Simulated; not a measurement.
# Na2Ba2S8B2, PBE: a self-consistent calculation at fixed positions

Program: an electronic-structure code (development build), plane waves with its own PAW datasets. The cell is a known structure type with other elements put in, then strained and with its atoms displaced. It was generated, and needn't be a real material.

## Input

Lengths are in Å, energies in eV and positions fractional. Keys for the starting density, mixing and convergence are left out.

```yaml
crystal:
  lattice:
    - [0.051227, 6.053031, -0.155464]
    - [7.135257, -2.965046, -0.028489]
    - [1.55775, 0.196782, -7.116403]
  atoms:
    - { symbol: Na, position: [0.463993, 0.90367, 0.249514] }
    - { symbol: Na, position: [0.556107, 0.114473, 0.740572] }
    - { symbol: Ba, position: [0.822339, 0.64567, 0.691573] }
    - { symbol: Ba, position: [0.179335, 0.35281, 0.313295] }
    - { symbol: S, position: [0.343213, 0.680179, 0.558662] }
    - { symbol: S, position: [0.6662, 0.326603, 0.441885] }
    - { symbol: S, position: [0.968387, 0.925775, 0.315052] }
    - { symbol: S, position: [0.041374, 0.059422, 0.671065] }
    - { symbol: S, position: [0.620554, 0.715103, 0.065241] }
    - { symbol: S, position: [0.873816, 0.281602, 0.933824] }
    - { symbol: S, position: [0.390737, 0.275657, 0.922595] }
    - { symbol: S, position: [0.101163, 0.721611, 0.07413] }
    - { symbol: B, position: [0.901774, 0.802817, 0.129952] }
    - { symbol: B, position: [0.090165, 0.20252, 0.855946] }
kpoints:
  mp_grid: { grid: [3, 3, 3], shift: [0.5, 0.0, 0.0] }
magnetization:
  spin_polarized: false
scf:
  occupations: { method: fermi_dirac }
  lower_state_search: "off"
hamiltonian:
  pseudopotentials: { kind: paw }
  xc: pbe
basis:
  ecutwfc: 420
```

## Result

- Free energy: -22408.5546 eV per cell, -1600.6110 eV per atom (its zero depends on the PAW datasets)
- Energy extrapolated to zero smearing: -22408.3060 eV per cell
- Valence electrons: 92
- k-points at the start of the run: 14
- Spin: not polarised

Electrons near each atom are the smooth valence density's integral over a sphere (radii in Å: Na 1.40, Ba 1.40, S 1.32, B 1.15). The spheres may overlap, only waves up to 11 Å⁻¹ are summed, and the values aren't ionic charges.

| Atom | Electrons |
|---|---|
| Na 1 | 8.44 |
| Na 2 | 8.59 |
| Ba 3 | 7.41 |
| Ba 4 | 7.39 |
| S 5 | 5.14 |
| S 6 | 5.16 |
| S 7 | 5.49 |
| S 8 | 5.43 |
| S 9 | 5.57 |
| S 10 | 5.50 |
| S 11 | 5.46 |
| S 12 | 5.62 |
| B 13 | 3.91 |
| B 14 | 3.34 |

Long-wave Fourier components of the smooth valence density, as its integral over the cell times exp(-iG·r), in electrons:

| h k l | d, Å | Re | Im |
|---|---|---|---|
| 0 0 1 | 7.085 | 1.28 | 0.19 |
| 0 1 0 | 6.973 | 5.92 | -0.31 |
| 0 1 1 | 5.656 | 12.0 | -0.01 |
| 1 0 0 | 5.558 | -1.21 | 1.76 |
| 1 -1 0 | 5.537 | -0.57 | -1.66 |
| 1 0 1 | 4.699 | -6.89 | 0.60 |
| 0 1 -1 | 4.485 | -10.5 | 1.05 |
| 1 -1 -1 | 4.458 | -8.09 | -0.44 |
| 1 -1 1 | 4.273 | 10.2 | -0.60 |
| 1 0 -1 | 4.107 | 8.85 | 1.31 |
| 1 1 0 | 3.695 | -5.84 | 0.98 |
| 1 -2 0 | 3.676 | -5.05 | -1.59 |
| 1 1 1 | 3.605 | -9.45 | 1.54 |
| 0 0 2 | 3.543 | -11.8 | -1.04 |

This state isn't known to be the ground state.
